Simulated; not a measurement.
# Ni2F4, PBE +U: a self-consistent calculation at fixed positions

Program: an electronic-structure code (development build), plane waves with its own PAW datasets. The cell is a known structure type with other elements put in, at an estimated volume. It was generated, and needn't be a real material.

## Input

Lengths are in Å, energies in eV and positions fractional. Keys for the starting density, mixing and convergence are left out.

```yaml
crystal:
  lattice:
    - [4.60683295, 0.0, 0.0]
    - [0.0, 4.60683295, 0.0]
    - [0.0, 0.0, 3.02830937]
  atoms:
    - { symbol: Ni, position: [0.0, 0.0, 0.0], spin: 2.0 }
    - { symbol: Ni, position: [0.5, 0.5, 0.5], spin: 2.0 }
    - { symbol: F, position: [0.304, 0.304, 0.0] }
    - { symbol: F, position: [0.696, 0.696, 0.0] }
    - { symbol: F, position: [0.804, 0.196, 0.5] }
    - { symbol: F, position: [0.196, 0.804, 0.5] }
kpoints:
  mp_grid: { grid: [4, 4, 6], shift: [0.0, 0.0, 0.0] }
magnetization:
  spin_polarized: true
scf:
  occupations: { method: gaussian, width: 0.0161 }
  lower_state_search: full
hamiltonian:
  pseudopotentials: { kind: paw }
  xc: pbe
  hubbard:
    projectors: all-electron-ortho-atomic
    sites: [{ species: Ni, l: d, u_eff: 3.61 }]
basis:
  ecutwfc: 420
```

## Result

- Free energy: -14910.9199 eV per cell, -2485.1533 eV per atom (its zero depends on the PAW datasets)
- Energy extrapolated to zero smearing: -14910.9199 eV per cell
- Valence electrons: 64
- k-points at the start of the run: 52 (the crystal's symmetry wasn't imposed)
- Spin: collinear
- Total spin moment of the cell: about 0.0 μB

Electrons near each atom are the smooth valence density's integral over a sphere (radii in Å: Ni 1.38, F 0.96). The spheres may overlap, only waves up to 11 Å⁻¹ are summed, and the values aren't ionic charges. The spin moments are the program's own, from other spheres that don't overlap.

| Atom | Electrons | Spin moment, μB |
|---|---|---|
| Ni 1 | 17.77 | -1.70 |
| Ni 2 | 17.77 | 1.70 |
| F 3 | 6.75 | 0.03 |
| F 4 | 6.75 | 0.03 |
| F 5 | 6.75 | -0.03 |
| F 6 | 6.75 | -0.03 |

Long-wave Fourier components of the smooth valence density, as its integral over the cell times exp(-iG·r), in electrons:

| h k l | d, Å | Re | Im |
|---|---|---|---|
| 1 1 0 | 3.257 | 30.2 | 0.00 |
| 1 -1 0 | 3.257 | 30.2 | 0.00 |
| 0 1 1 | 2.530 | 18.1 | 0.00 |
| 0 1 -1 | 2.530 | 18.1 | 0.00 |
| 1 0 1 | 2.530 | 18.1 | 0.00 |
| 1 0 -1 | 2.530 | 18.1 | 0.00 |
| 0 2 0 | 2.303 | 9.07 | 0.00 |
| 2 0 0 | 2.303 | 9.07 | 0.00 |
| 1 1 1 | 2.218 | -15.7 | 0.00 |
| 1 1 -1 | 2.218 | -15.7 | 0.00 |
| 1 -1 1 | 2.218 | 15.7 | 0.00 |
| 1 -1 -1 | 2.218 | 15.7 | 0.00 |
| 1 2 0 | 2.060 | 9.76 | 0.00 |
| 1 -2 0 | 2.060 | -9.76 | 0.00 |

This state isn't known to be the ground state.
